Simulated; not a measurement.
# YCuGa3, HSE06: a self-consistent calculation at fixed positions

Program: an electronic-structure code (development build), plane waves with its own PAW datasets. The cell is a known structure type with other elements put in, at an estimated volume. It was generated, and needn't be a real material.

## Input

Lengths are in Å, energies in eV and positions fractional. Keys for the starting density, mixing and convergence are left out.

```yaml
crystal:
  lattice:
    - [0.0, 4.196786, 0.0]
    - [4.196786, 0.0, 0.0]
    - [2.098393, 2.098393, -5.229032]
  atoms:
    - { symbol: "Y", position: [0.1486, 0.1486, 0.7028] }
    - { symbol: Cu, position: [0.51808, 0.51808, 0.96384] }
    - { symbol: Ga, position: [0.89842, 0.39842, 0.20316] }
    - { symbol: Ga, position: [0.39842, 0.89842, 0.20316] }
    - { symbol: Ga, position: [0.7444, 0.7444, 0.5112] }
kpoints:
  mp_grid: { grid: [3, 3, 2], shift: [0, 0, 0] }
magnetization:
  spin_polarized: false
scf:
  occupations: { method: fermi_dirac }
hamiltonian:
  pseudopotentials: { kind: paw }
  xc: hse06
basis:
  ecutwfc: 420
```

## Result

The hybrid ran on the mesh above. Its free energy and density were then corrected to a 5×5×4 mesh, by adding the change that a PBE run showed between the two meshes.

- Free energy: -21828.2544 eV per cell, -4365.6509 eV per atom (its zero depends on the PAW datasets)
- Valence electrons: 69
- k-points at the start of the run: 8
- Spin: not polarised

Electrons near each atom are the smooth valence density's integral over a sphere (radii in Å: Y 1.40, Cu 1.40, Ga 1.40). The spheres may overlap, only waves up to 11 Å⁻¹ are summed, and the values aren't ionic charges.

| Atom | Electrons |
|---|---|
| Y 1 | 8.72 |
| Cu 2 | 18.87 |
| Ga 3 | 12.16 |
| Ga 4 | 12.16 |
| Ga 5 | 12.27 |

Long-wave Fourier components of the smooth valence density, as its integral over the cell times exp(-iG·r), in electrons:

| h k l | d, Å | Re | Im |
|---|---|---|---|
| 0 0 1 | 5.229 | 9.71 | -9.07 |
| 0 1 0 | 3.895 | -12.4 | 6.74 |
| 0 1 1 | 3.895 | -12.4 | -6.75 |
| 1 0 0 | 3.895 | -12.4 | 6.74 |
| 1 0 1 | 3.895 | -12.4 | -6.75 |
| 1 1 1 | 2.968 | 10.5 | 0.00 |
| 1 -1 0 | 2.968 | 10.5 | 0.00 |
| 0 1 2 | 2.682 | -16.4 | 5.36 |
| 0 1 -1 | 2.682 | -16.4 | -5.35 |
| 1 0 2 | 2.682 | -16.4 | 5.36 |
| 1 0 -1 | 2.682 | -16.4 | -5.35 |
| 0 0 2 | 2.615 | 3.03 | -6.91 |
| 1 1 0 | 2.581 | -1.17 | -23.6 |
| 1 1 2 | 2.581 | -1.16 | 23.6 |

This state isn't known to be the ground state.
